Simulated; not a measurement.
# Os8, ωPBEh: a self-consistent calculation at fixed positions

Program: an electronic-structure code (development build), plane waves with its own PAW datasets. The cell is strained, with displaced atoms. It was generated, and needn't be a real material.

## Input

Lengths are in Å, energies in eV and positions fractional. Keys for the starting density, mixing and convergence are left out.

```yaml
crystal:
  lattice:
    - [-3.811658, 1.927987, 1.906345]
    - [1.92296, -1.933801, 3.852765]
    - [3.808057, 3.842428, 0.006345]
  atoms:
    - { symbol: Os, position: [0.025573, 0.99704, 0.017076] }
    - { symbol: Os, position: [0.97322, 0.000352, 0.512456] }
    - { symbol: Os, position: [0.00188, 0.484124, 0.742807] }
    - { symbol: Os, position: [0.007717, 0.475551, 0.231745] }
    - { symbol: Os, position: [0.481257, 0.728498, 0.114261] }
    - { symbol: Os, position: [0.499708, 0.73847, 0.621118] }
    - { symbol: Os, position: [0.487085, 0.257455, 0.383564] }
    - { symbol: Os, position: [0.496428, 0.272455, 0.876979] }
kpoints:
  mp_grid: { grid: [3, 3, 2], shift: [0, 0, 0] }
magnetization:
  spin_polarized: false
scf:
  occupations: { method: fermi_dirac }
hamiltonian:
  pseudopotentials: { kind: paw }
  xc: wpbeh
basis:
  ecutwfc: 420
```

## Result

The hybrid ran on the mesh above. Its free energy and density were then corrected to a 4×4×4 mesh, by adding the change that a PBE run showed between the two meshes.

- Free energy: -90999.5131 eV per cell, -11374.9391 eV per atom (its zero depends on the PAW datasets)
- Valence electrons: 128
- k-points at the start of the run: 10
- Spin: not polarised

Electrons near each atom are the smooth valence density's integral over a sphere (radii in Å: Os 1.40). The spheres may overlap, only waves up to 11 Å⁻¹ are summed, and the values aren't ionic charges.

| Atom | Electrons |
|---|---|
| Os 1 | 15.18 |
| Os 2 | 15.14 |
| Os 3 | 15.27 |
| Os 4 | 15.25 |
| Os 5 | 15.22 |
| Os 6 | 15.18 |
| Os 7 | 15.25 |
| Os 8 | 15.25 |

Long-wave Fourier components of the smooth valence density, as its integral over the cell times exp(-iG·r), in electrons:

| h k l | d, Å | Re | Im |
|---|---|---|---|
| 0 0 1 | 5.185 | 0.88 | 0.51 |
| 0 1 0 | 4.646 | -4.72 | -2.96 |
| 1 0 0 | 4.420 | -0.22 | -3.36 |
| 1 0 -1 | 3.968 | 2.88 | -3.24 |
| 0 1 -1 | 3.556 | -1.31 | 1.43 |
| 1 -1 0 | 3.528 | 3.97 | 3.41 |
| 0 1 1 | 3.372 | -2.53 | -0.05 |
| 1 -1 -1 | 3.209 | -1.38 | -2.80 |
| 1 0 1 | 2.971 | -1.00 | -4.19 |
| 1 1 0 | 2.953 | 3.57 | -1.30 |
| 1 1 -1 | 2.856 | 1.69 | -2.67 |
| 1 -1 1 | 2.692 | -0.30 | -1.99 |
| 0 0 2 | 2.593 | 2.38 | -5.24 |
| 1 0 -2 | 2.580 | -2.37 | 5.59 |

This state isn't known to be the ground state.
